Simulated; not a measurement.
# Ba4Bi2, r2SCANh: a self-consistent calculation at fixed positions

Program: an electronic-structure code (development build), plane waves with its own PAW datasets. The cell is a known structure type with other elements put in, at an estimated volume. It was generated, and needn't be a real material.

## Input

Lengths are in Å, energies in eV and positions fractional. Keys for the starting density, mixing and convergence are left out.

```yaml
crystal:
  lattice:
    - [0.0, 5.301605, 0.0]
    - [5.301605, 0.0, 0.0]
    - [2.650802, 2.650802, -9.354528]
  atoms:
    - { symbol: Ba, position: [0.5, 0.0, 0.0] }
    - { symbol: Ba, position: [0.0, 0.5, 0.0] }
    - { symbol: Ba, position: [0.329, 0.329, 0.342] }
    - { symbol: Ba, position: [0.671, 0.671, 0.658] }
    - { symbol: Bi, position: [0.138, 0.138, 0.724] }
    - { symbol: Bi, position: [0.862, 0.862, 0.276] }
kpoints:
  mp_grid: { grid: [2, 2, 1], shift: [0, 0, 0] }
magnetization:
  spin_polarized: false
scf:
  occupations: { method: fermi_dirac, width: 0.0161 }
hamiltonian:
  pseudopotentials: { kind: paw }
  xc: r2scanh
basis:
  ecutwfc: 500
```

## Result

The hybrid ran on the mesh above. Its free energy and density were then corrected to a 4×4×2 mesh, by adding the change that an r2SCAN run showed between the two meshes.

- Free energy: -48684.2933 eV per cell, -8114.0489 eV per atom (its zero depends on the PAW datasets)
- Valence electrons: 70
- k-points at the start of the run: 3
- Spin: not polarised

Electrons near each atom are the smooth valence density's integral over a sphere (radii in Å: Ba 1.40, Bi 1.40). The spheres may overlap, only waves up to 11 Å⁻¹ are summed, and the values aren't ionic charges.

| Atom | Electrons |
|---|---|
| Ba 1 | 7.39 |
| Ba 2 | 7.39 |
| Ba 3 | 7.32 |
| Ba 4 | 7.32 |
| Bi 5 | 12.98 |
| Bi 6 | 12.98 |

Long-wave Fourier components of the smooth valence density, as its integral over the cell times exp(-iG·r), in electrons:

| h k l | d, Å | Re | Im |
|---|---|---|---|
| 0 0 1 | 9.354 | 3.44 | 0.00 |
| 0 1 1 | 5.101 | 9.20 | 0.00 |
| 1 0 1 | 5.101 | 9.20 | 0.00 |
| 0 1 0 | 5.101 | 9.20 | 0.00 |
| 1 0 0 | 5.101 | 9.20 | 0.00 |
| 0 0 2 | 4.677 | -14.4 | 0.00 |
| 0 1 2 | 4.039 | -7.70 | 0.00 |
| 0 1 -1 | 4.039 | -7.72 | 0.00 |
| 1 0 2 | 4.039 | -7.70 | 0.00 |
| 1 0 -1 | 4.039 | -7.72 | 0.00 |
| 1 1 1 | 3.749 | 19.9 | 0.00 |
| 1 -1 0 | 3.749 | 19.9 | 0.00 |
| 1 1 0 | 3.480 | -16.2 | 0.00 |
| 1 1 2 | 3.480 | -16.2 | 0.00 |

This state isn't known to be the ground state.
